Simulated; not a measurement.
# TiAu, PBE: a self-consistent calculation at fixed positions

Program: an electronic-structure code (development build), plane waves with its own PAW datasets. The system is an isolated atom, molecule or cluster in a periodic box.

## Input

Lengths are in Å, energies in eV and positions fractional. Keys for the starting density, mixing and convergence are left out.

```yaml
crystal:
  lattice:
    - [10.266168, 0.0, 0.0]
    - [0.0, 8.249557, 0.0]
    - [0.0, 0.0, 9.038171]
  atoms:
    - { symbol: Ti, position: [0.954721, 0.773566, 0.668482] }
    - { symbol: Au, position: [0.229358, 0.046057, 0.458301] }
kpoints:
  mp_grid: { grid: [1, 1, 1], shift: [0.0, 0.0, 0.0] }
magnetization:
  spin_polarized: false
scf:
  occupations: { method: fermi_dirac }
  lower_state_search: "off"
hamiltonian:
  pseudopotentials: { kind: paw }
  xc: pbe
basis:
  ecutwfc: 420
```

## Result

- Free energy: -15640.6510 eV per cell, -7820.3255 eV per atom (its zero depends on the PAW datasets)
- Energy extrapolated to zero smearing: -15640.3474 eV per cell
- Valence electrons: 31
- k-points at the start of the run: 1
- Spin: not polarised

Electrons near each atom are the smooth valence density's integral over a sphere (radii in Å: Ti 1.40, Au 1.40). The spheres may overlap, only waves up to 11 Å⁻¹ are summed, and the values aren't ionic charges.

| Atom | Electrons |
|---|---|
| Ti 1 | 10.30 |
| Au 2 | 17.60 |

Long-wave Fourier components of the smooth valence density, as its integral over the cell times exp(-iG·r), in electrons:

| h k l | d, Å | Re | Im |
|---|---|---|---|
| 1 0 0 | 10.266 | 13.0 | -15.2 |
| 0 0 1 | 9.038 | -22.9 | 4.79 |
| 0 1 0 | 8.250 | 18.8 | 5.52 |
| 1 0 1 | 6.784 | -14.0 | 23.2 |
| 1 0 -1 | 6.784 | -0.17 | 7.10 |
| 1 1 0 | 6.431 | -3.98 | -6.78 |
| 1 -1 0 | 6.431 | 11.2 | -24.8 |
| 0 1 1 | 6.093 | -26.3 | -3.11 |
| 0 1 -1 | 6.093 | -6.50 | 2.57 |
| 1 1 1 | 5.240 | -9.37 | 10.3 |
| 1 1 -1 | 5.240 | 15.5 | 11.2 |
| 1 -1 1 | 5.240 | -4.53 | 20.3 |
| 1 -1 -1 | 5.240 | -12.1 | 16.7 |
| 2 0 0 | 5.133 | -7.38 | 0.95 |

This state isn't known to be the ground state.
